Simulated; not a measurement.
# SeMnLa2Co2O6, PBE: a self-consistent calculation at fixed positions

Program: an electronic-structure code (development build), plane waves with its own PAW datasets. The cell is a stack of two films. It was generated, and needn't be a real material.

## Input

Lengths are in Å, energies in eV and positions fractional. Keys for the starting density, mixing and convergence are left out.

```yaml
crystal:
  lattice:
    - [3.816343, 0.102095, -0.029605]
    - [0.102095, 3.918182, -0.01817]
    - [-0.082599, -0.050697, 10.649192]
  atoms:
    - { symbol: Se, position: [0.153682, 0.787768, 0.137615] }
    - { symbol: Mn, position: [0.72996, 0.315883, 0.137197] }
    - { symbol: La, position: [0.023221, 0.721062, 0.534517] }
    - { symbol: La, position: [0.998695, 0.678671, 0.891961] }
    - { symbol: Co, position: [0.529284, 0.197304, 0.382008] }
    - { symbol: Co, position: [0.544377, 0.185269, 0.724822] }
    - { symbol: O, position: [0.975378, 0.235726, 0.359906] }
    - { symbol: O, position: [0.002399, 0.126909, 0.719197] }
    - { symbol: O, position: [0.5136, 0.686645, 0.374661] }
    - { symbol: O, position: [0.483864, 0.697796, 0.720722] }
    - { symbol: O, position: [0.520947, 0.187296, 0.568585] }
    - { symbol: O, position: [0.538587, 0.246824, 0.908265] }
kpoints:
  mp_grid: { grid: [5, 5, 2], shift: [0.5, 0.5, 0.0] }
magnetization:
  spin_polarized: false
scf:
  occupations: { method: fermi_dirac }
  lower_state_search: "off"
hamiltonian:
  pseudopotentials: { kind: paw }
  xc: pbe
basis:
  ecutwfc: 420
```

## Result

- Free energy: -35526.6909 eV per cell, -2960.5576 eV per atom (its zero depends on the PAW datasets)
- Energy extrapolated to zero smearing: -35526.4515 eV per cell
- Valence electrons: 123
- k-points at the start of the run: 26
- Spin: not polarised

Electrons near each atom are the smooth valence density's integral over a sphere (radii in Å: Se 1.40, Mn 1.40, La 1.40, Co 1.39, O 0.95). The spheres may overlap, only waves up to 11 Å⁻¹ are summed, and the values aren't ionic charges.

| Atom | Electrons |
|---|---|
| Se 1 | 15.07 |
| Mn 2 | 14.05 |
| La 3 | 8.20 |
| La 4 | 8.26 |
| Co 5 | 17.49 |
| Co 6 | 18.44 |
| O 7 | 5.64 |
| O 8 | 5.73 |
| O 9 | 5.62 |
| O 10 | 5.66 |
| O 11 | 5.80 |
| O 12 | 5.60 |

Long-wave Fourier components of the smooth valence density, as its integral over the cell times exp(-iG·r), in electrons:

| h k l | d, Å | Re | Im |
|---|---|---|---|
| 0 0 1 | 10.648 | -7.83 | -0.67 |
| 0 0 2 | 5.324 | -14.2 | -4.30 |
| 0 1 0 | 3.914 | 7.08 | -22.5 |
| 1 0 0 | 3.812 | -19.8 | 9.44 |
| 0 1 -1 | 3.684 | -10.5 | 4.88 |
| 0 1 1 | 3.663 | -3.65 | 16.3 |
| 1 0 -1 | 3.606 | 15.5 | 7.53 |
| 1 0 1 | 3.572 | 14.8 | -9.51 |
| 0 0 3 | 3.549 | -1.04 | -31.6 |
| 0 1 -2 | 3.167 | -14.8 | 10.5 |
| 0 1 2 | 3.140 | 3.22 | 9.04 |
| 1 0 -2 | 3.122 | 10.9 | 9.45 |
| 1 0 2 | 3.078 | 6.73 | -14.7 |
| 1 1 0 | 2.806 | 21.2 | 24.7 |

This state isn't known to be the ground state.
